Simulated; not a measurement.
# Be3F6, PBE: a self-consistent calculation at fixed positions

Program: an electronic-structure code (development build), plane waves with its own PAW datasets. The cell is strained, with displaced atoms. It was generated, and needn't be a real material.

## Input

Lengths are in Å, energies in eV and positions fractional. Keys for the starting density, mixing and convergence are left out.

```yaml
crystal:
  lattice:
    - [4.60014, -0.059979, -0.061763]
    - [-2.352013, 3.90452, 0.104965]
    - [-0.068311, 0.094613, 5.108344]
  atoms:
    - { symbol: Be, position: [0.466396, 0.028973, 0.333921] }
    - { symbol: Be, position: [0.971466, 0.459859, 0.657203] }
    - { symbol: Be, position: [0.548085, 0.565325, 0.995585] }
    - { symbol: F, position: [0.413341, 0.283001, 0.209639] }
    - { symbol: F, position: [0.757203, 0.150261, 0.537243] }
    - { symbol: F, position: [0.880454, 0.593357, 0.904522] }
    - { symbol: F, position: [0.278524, 0.419803, 0.799461] }
    - { symbol: F, position: [0.176517, 0.73806, 0.465742] }
    - { symbol: F, position: [0.571557, 0.865308, 0.12013] }
kpoints:
  mp_grid: { grid: [5, 5, 4], shift: [0.0, 0.0, 0.5] }
magnetization:
  spin_polarized: false
scf:
  occupations: { method: fermi_dirac }
  lower_state_search: "off"
hamiltonian:
  pseudopotentials: { kind: paw }
  xc: pbe
basis:
  ecutwfc: 420
```

## Result

- Free energy: -5139.7892 eV per cell, -571.0877 eV per atom (its zero depends on the PAW datasets)
- Energy extrapolated to zero smearing: -5139.7892 eV per cell
- Valence electrons: 48
- k-points at the start of the run: 50
- Spin: not polarised

Electrons near each atom are the smooth valence density's integral over a sphere (radii in Å: Be 1.31, F 0.96). The spheres may overlap, only waves up to 11 Å⁻¹ are summed, and the values aren't ionic charges.

| Atom | Electrons |
|---|---|
| Be 1 | 7.11 |
| Be 2 | 6.71 |
| Be 3 | 6.91 |
| F 4 | 6.89 |
| F 5 | 6.89 |
| F 6 | 6.82 |
| F 7 | 6.85 |
| F 8 | 6.91 |
| F 9 | 6.86 |

Long-wave Fourier components of the smooth valence density, as its integral over the cell times exp(-iG·r), in electrons:

| h k l | d, Å | Re | Im |
|---|---|---|---|
| 0 0 1 | 5.104 | 1.05 | -0.77 |
| 1 -1 0 | 3.999 | -6.24 | 1.60 |
| 1 0 0 | 3.909 | -5.10 | -1.59 |
| 0 1 0 | 3.872 | -5.20 | 0.14 |
| 1 -1 -1 | 3.214 | 13.3 | -1.56 |
| 0 1 1 | 3.141 | -5.55 | -6.11 |
| 1 0 -1 | 3.109 | -4.46 | -7.68 |
| 1 0 1 | 3.099 | -5.56 | 11.9 |
| 1 -1 1 | 3.086 | 7.41 | -1.38 |
| 0 1 -1 | 3.031 | -6.71 | 11.2 |
| 0 0 2 | 2.552 | 2.73 | 0.00 |
| 2 -1 0 | 2.299 | -6.66 | -11.1 |
| 1 -2 0 | 2.276 | -6.62 | 13.0 |
| 1 1 0 | 2.226 | -3.95 | 10.6 |

This state isn't known to be the ground state.
